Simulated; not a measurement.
# Ba2Ti2O6, r2SCAN +U: a self-consistent calculation at fixed positions

Program: an electronic-structure code (development build), plane waves with its own PAW datasets. The cell matches entry 9014179 of the Crystallography Open Database, at 0.990 times its volume per atom.

## Input

Lengths are in Å, energies in eV and positions fractional. Keys for the starting density, mixing and convergence are left out.

```yaml
crystal:
  lattice:
    - [4.00345816, 3.99271308, 0.0]
    - [3.98198794, -3.99271308, 0.0]
    - [0.01073511, 0.01070521, 3.99269315]
  atoms:
    - { symbol: Ba, position: [0.0, 0.0, 0.0] }
    - { symbol: Ba, position: [0.5, 0.5, 0.0] }
    - { symbol: Ti, position: [0.4864, 0.0, 0.4864] }
    - { symbol: Ti, position: [0.9864, 0.5, 0.4864] }
    - { symbol: O, position: [0.0093, 0.5, 0.0181] }
    - { symbol: O, position: [0.5093, 0.0, 0.0181] }
    - { symbol: O, position: [0.2637, 0.7544, 0.5093] }
    - { symbol: O, position: [0.7637, 0.2544, 0.5093] }
    - { symbol: O, position: [0.2637, 0.2456, 0.5093] }
    - { symbol: O, position: [0.7637, 0.7456, 0.5093] }
kpoints:
  mp_grid: { grid: [3, 3, 5], shift: [0.0, 0.0, 0.0] }
magnetization:
  spin_polarized: false
scf:
  occupations: { method: fermi_dirac }
hamiltonian:
  pseudopotentials: { kind: paw }
  xc: r2scan
  hubbard:
    projectors: all-electron-ortho-atomic
    sites: [{ species: Ti, l: d, u_eff: 4.88 }]
basis:
  ecutwfc: 500
```

## Result

- Free energy: -20359.3445 eV per cell, -2035.9345 eV per atom (its zero depends on the PAW datasets)
- Energy extrapolated to zero smearing: -20359.3445 eV per cell
- Valence electrons: 80
- k-points at the start of the run: 16
- Spin: not polarised

Electrons near each atom are the smooth valence density's integral over a sphere (radii in Å: Ba 1.40, Ti 1.40, O 0.95). The spheres may overlap, only waves up to 11 Å⁻¹ are summed, and the values aren't ionic charges.

| Atom | Electrons |
|---|---|
| Ba 1 | 7.45 |
| Ba 2 | 7.45 |
| Ti 3 | 11.80 |
| Ti 4 | 11.80 |
| O 5 | 5.79 |
| O 6 | 5.79 |
| O 7 | 5.79 |
| O 8 | 5.79 |
| O 9 | 5.79 |
| O 10 | 5.79 |

Eigenvalues of the Hubbard occupation matrices (for one spin):

- Ti 3 3d: 0.16 0.16 0.16 0.28 0.28
- Ti 4 3d: 0.16 0.16 0.16 0.28 0.28

Long-wave Fourier components of the smooth valence density, as its integral over the cell times exp(-iG·r), in electrons:

| h k l | d, Å | Re | Im |
|---|---|---|---|
| 1 -1 0 | 3.993 | -16.9 | -1.46 |
| 1 1 0 | 3.993 | -16.9 | -1.46 |
| 0 0 1 | 3.993 | -16.9 | -1.46 |
| 2 0 0 | 2.827 | 10.8 | 4.38 |
| 1 -1 1 | 2.827 | 10.8 | 4.38 |
| 1 1 1 | 2.827 | 10.8 | 4.38 |
| 0 2 0 | 2.820 | 10.7 | 0.00 |
| 1 1 -1 | 2.820 | 10.7 | 0.00 |
| 1 -1 -1 | 2.820 | 10.7 | 0.00 |
| 2 0 1 | 2.311 | 14.2 | -8.02 |
| 2 0 -1 | 2.303 | 14.3 | -2.68 |
| 0 2 -1 | 2.303 | 14.3 | 2.68 |
| 0 2 1 | 2.303 | 14.3 | -2.68 |
| 2 -2 0 | 1.996 | 29.3 | -1.26 |

This state isn't known to be the ground state.
